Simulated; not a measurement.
# Ca2Ni2Ga4, a composed functional: a self-consistent calculation at fixed positions

Program: an electronic-structure code (development build), plane waves with its own PAW datasets. The cell is strained, with displaced atoms. It was generated, and needn't be a real material.

## Input

Lengths are in Å, energies in eV and positions fractional. Keys for the starting density, mixing and convergence are left out.

```yaml
crystal:
  lattice:
    - [4.059564, 0.005564, 0.033167]
    - [2.022676, -5.212745, 0.002211]
    - [-0.056882, -0.019302, -7.038713]
  atoms:
    - { symbol: Ca, position: [0.371547, 0.125179, 0.250052] }
    - { symbol: Ca, position: [0.534604, 0.88134, 0.758409] }
    - { symbol: Ni, position: [0.296611, 0.429797, 0.769807] }
    - { symbol: Ni, position: [0.690287, 0.556586, 0.240175] }
    - { symbol: Ga, position: [0.122499, 0.679632, 0.437484] }
    - { symbol: Ga, position: [0.840485, 0.310429, 0.959314] }
    - { symbol: Ga, position: [0.827406, 0.286829, 0.552948] }
    - { symbol: Ga, position: [0.169382, 0.65978, 0.05233] }
kpoints:
  mp_grid: { grid: [5, 4, 3], shift: [0.0, 0.0, 0.5] }
magnetization:
  spin_polarized: false
scf:
  occupations: { method: fermi_dirac }
  lower_state_search: "off"
hamiltonian:
  pseudopotentials: { kind: paw }
  xc:
    exchange: { pbe: { weight: 1.0, kappa: 0.603, mu: 0.1642 } }
    correlation: lyp
basis:
  ecutwfc: 420
```

## Result

- Free energy: -30259.2502 eV per cell, -3782.4063 eV per atom (its zero depends on the PAW datasets)
- Energy extrapolated to zero smearing: -30259.1784 eV per cell
- Valence electrons: 108
- k-points at the start of the run: 31
- Spin: not polarised

Electrons near each atom are the smooth valence density's integral over a sphere (radii in Å: Ca 1.40, Ni 1.38, Ga 1.40). The spheres may overlap, only waves up to 11 Å⁻¹ are summed, and the values aren't ionic charges.

| Atom | Electrons |
|---|---|
| Ca 1 | 8.56 |
| Ca 2 | 8.51 |
| Ni 3 | 17.74 |
| Ni 4 | 17.83 |
| Ga 5 | 12.03 |
| Ga 6 | 12.18 |
| Ga 7 | 12.00 |
| Ga 8 | 12.23 |

Long-wave Fourier components of the smooth valence density, as its integral over the cell times exp(-iG·r), in electrons:

| h k l | d, Å | Re | Im |
|---|---|---|---|
| 0 0 1 | 7.038 | 4.17 | -1.64 |
| 0 1 0 | 5.215 | -36.4 | -3.29 |
| 0 1 1 | 4.201 | 9.45 | 2.18 |
| 0 1 -1 | 4.179 | -19.6 | -2.97 |
| 1 0 0 | 3.786 | 1.60 | -2.21 |
| 1 1 0 | 3.779 | 7.49 | -0.05 |
| 0 0 2 | 3.519 | -10.2 | 2.17 |
| 1 0 -1 | 3.358 | -13.5 | -0.82 |
| 1 1 -1 | 3.348 | 14.8 | -0.89 |
| 1 1 1 | 3.312 | -15.6 | -1.70 |
| 1 0 1 | 3.311 | 8.77 | -4.76 |
| 0 1 2 | 2.925 | 4.65 | -2.45 |
| 0 1 -2 | 2.910 | 6.29 | -0.14 |
| 1 -1 0 | 2.644 | -18.4 | 0.35 |

This state isn't known to be the ground state.
